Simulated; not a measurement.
# Si2Pt2La, PBE: a self-consistent calculation at fixed positions

Program: an electronic-structure code (development build), plane waves with its own PAW datasets. The cell is a known structure type with other elements put in, then strained and with its atoms displaced. It was generated, and needn't be a real material.

## Input

Lengths are in Å, energies in eV and positions fractional. Keys for the starting density, mixing and convergence are left out.

```yaml
crystal:
  lattice:
    - [0.0044, 4.173228, -0.000152]
    - [4.183561, 0.0044, -0.003222]
    - [2.097767, 2.088992, -4.915217]
  atoms:
    - { symbol: Si, position: [0.428589, 0.396993, 0.262653] }
    - { symbol: Si, position: [0.611695, 0.632753, 0.752329] }
    - { symbol: Pt, position: [0.729258, 0.327212, 0.492662] }
    - { symbol: Pt, position: [0.295009, 0.787022, 0.486772] }
    - { symbol: La, position: [0.970821, 0.982298, 0.001152] }
kpoints:
  mp_grid: { grid: [5, 5, 4], shift: [0.5, 0.5, 0.5] }
magnetization:
  spin_polarized: false
scf:
  occupations: { method: gaussian, width: 0.0538 }
  lower_state_search: "off"
hamiltonian:
  pseudopotentials: { kind: paw }
  xc: pbe
basis:
  ecutwfc: 420
```

## Result

- Free energy: -32570.8036 eV per cell, -6514.1607 eV per atom (its zero depends on the PAW datasets)
- Energy extrapolated to zero smearing: -32570.8024 eV per cell
- Valence electrons: 55
- k-points at the start of the run: 50
- Spin: not polarised

Electrons near each atom are the smooth valence density's integral over a sphere (radii in Å: Si 1.40, Pt 1.40, La 1.40). The spheres may overlap, only waves up to 11 Å⁻¹ are summed, and the values aren't ionic charges.

| Atom | Electrons |
|---|---|
| Si 1 | 4.44 |
| Si 2 | 4.02 |
| Pt 3 | 17.55 |
| Pt 4 | 17.43 |
| La 5 | 8.35 |

Long-wave Fourier components of the smooth valence density, as its integral over the cell times exp(-iG·r), in electrons:

| h k l | d, Å | Re | Im |
|---|---|---|---|
| 0 0 1 | 4.913 | -22.3 | -1.96 |
| 0 1 1 | 3.851 | 6.96 | -0.15 |
| 0 1 0 | 3.847 | -0.13 | 2.10 |
| 1 0 1 | 3.841 | 8.71 | 1.31 |
| 1 0 0 | 3.841 | -2.85 | 1.89 |
| 1 1 1 | 2.958 | -14.4 | 8.34 |
| 1 -1 0 | 2.951 | -13.5 | -5.52 |
| 0 1 2 | 2.581 | 0.99 | 0.80 |
| 0 1 -1 | 2.577 | 5.62 | -0.49 |
| 1 0 2 | 2.577 | 0.82 | 0.09 |
| 1 0 -1 | 2.577 | 7.69 | -0.10 |
| 1 1 2 | 2.535 | 19.6 | -4.57 |
| 1 1 0 | 2.533 | 19.3 | -6.90 |
| 1 -1 -1 | 2.531 | 19.5 | 3.95 |

This state isn't known to be the ground state.
